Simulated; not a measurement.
# ReN3F6La3In, PBE: a self-consistent calculation at fixed positions

Program: an electronic-structure code (development build), plane waves with its own PAW datasets. The cell is a stack of two films. It was generated, and needn't be a real material.

## Input

Lengths are in Å, energies in eV and positions fractional. Keys for the starting density, mixing and convergence are left out.

```yaml
crystal:
  lattice:
    - [5.541514, -0.008627, -0.018889]
    - [-0.007593, 4.879181, 0.002245]
    - [-0.036718, 0.004957, 10.815684]
  atoms:
    - { symbol: Re, position: [0.693573, 0.136348, 0.237476] }
    - { symbol: "N", position: [0.180768, 0.848654, 0.089148] }
    - { symbol: "N", position: [0.172343, 0.447544, 0.406988] }
    - { symbol: F, position: [0.688295, 0.372304, 0.40528] }
    - { symbol: F, position: [0.926169, 0.373077, 0.163728] }
    - { symbol: F, position: [0.452113, 0.376846, 0.175674] }
    - { symbol: F, position: [0.915257, 0.899371, 0.327039] }
    - { symbol: F, position: [0.447627, 0.900647, 0.320235] }
    - { symbol: F, position: [0.67549, 0.910658, 0.087918] }
    - { symbol: La, position: [0.658702, 0.998314, 0.621314] }
    - { symbol: La, position: [0.180882, 0.513545, 0.624911] }
    - { symbol: La, position: [0.165158, 0.001783, 0.857719] }
    - { symbol: "N", position: [0.179736, 0.999025, 0.618922] }
    - { symbol: In, position: [0.672202, 0.504064, 0.851953] }
kpoints:
  mp_grid: { grid: [3, 4, 2], shift: [0.5, 0.0, 0.0] }
magnetization:
  spin_polarized: false
scf:
  occupations: { method: fermi_dirac }
  lower_state_search: "off"
hamiltonian:
  pseudopotentials: { kind: paw }
  xc: pbe
basis:
  ecutwfc: 420
```

## Result

- Free energy: -41208.9734 eV per cell, -2943.4981 eV per atom (its zero depends on the PAW datasets)
- Energy extrapolated to zero smearing: -41208.6124 eV per cell
- Valence electrons: 118
- k-points at the start of the run: 14
- Spin: not polarised

Electrons near each atom are the smooth valence density's integral over a sphere (radii in Å: Re 1.40, N 1.02, F 0.96, La 1.40, In 1.40). The spheres may overlap, only waves up to 11 Å⁻¹ are summed, and the values aren't ionic charges.

| Atom | Electrons |
|---|---|
| Re 1 | 13.90 |
| N 2 | 4.19 |
| N 3 | 4.24 |
| F 4 | 6.61 |
| F 5 | 6.66 |
| F 6 | 6.66 |
| F 7 | 6.65 |
| F 8 | 6.63 |
| F 9 | 6.64 |
| La 10 | 8.12 |
| La 11 | 8.40 |
| La 12 | 8.18 |
| N 13 | 4.69 |
| In 14 | 11.35 |

Long-wave Fourier components of the smooth valence density, as its integral over the cell times exp(-iG·r), in electrons:

| h k l | d, Å | Re | Im |
|---|---|---|---|
| 0 0 1 | 10.816 | -2.41 | -16.4 |
| 1 0 0 | 5.541 | -6.52 | 15.1 |
| 0 0 2 | 5.408 | -21.7 | -4.21 |
| 1 0 -1 | 4.945 | -17.3 | 0.10 |
| 1 0 1 | 4.918 | 13.0 | 11.2 |
| 0 1 0 | 4.879 | 9.25 | -8.12 |
| 0 1 1 | 4.449 | -9.25 | -5.53 |
| 0 1 -1 | 4.446 | 9.82 | 9.85 |
| 1 0 -2 | 3.884 | 11.3 | -8.00 |
| 1 0 2 | 3.857 | -1.25 | -11.3 |
| 1 -1 0 | 3.668 | -10.1 | -2.12 |
| 1 1 0 | 3.656 | 9.43 | 4.55 |
| 0 1 2 | 3.624 | -7.84 | 0.89 |
| 0 1 -2 | 3.621 | -2.48 | 14.8 |

This state isn't known to be the ground state.
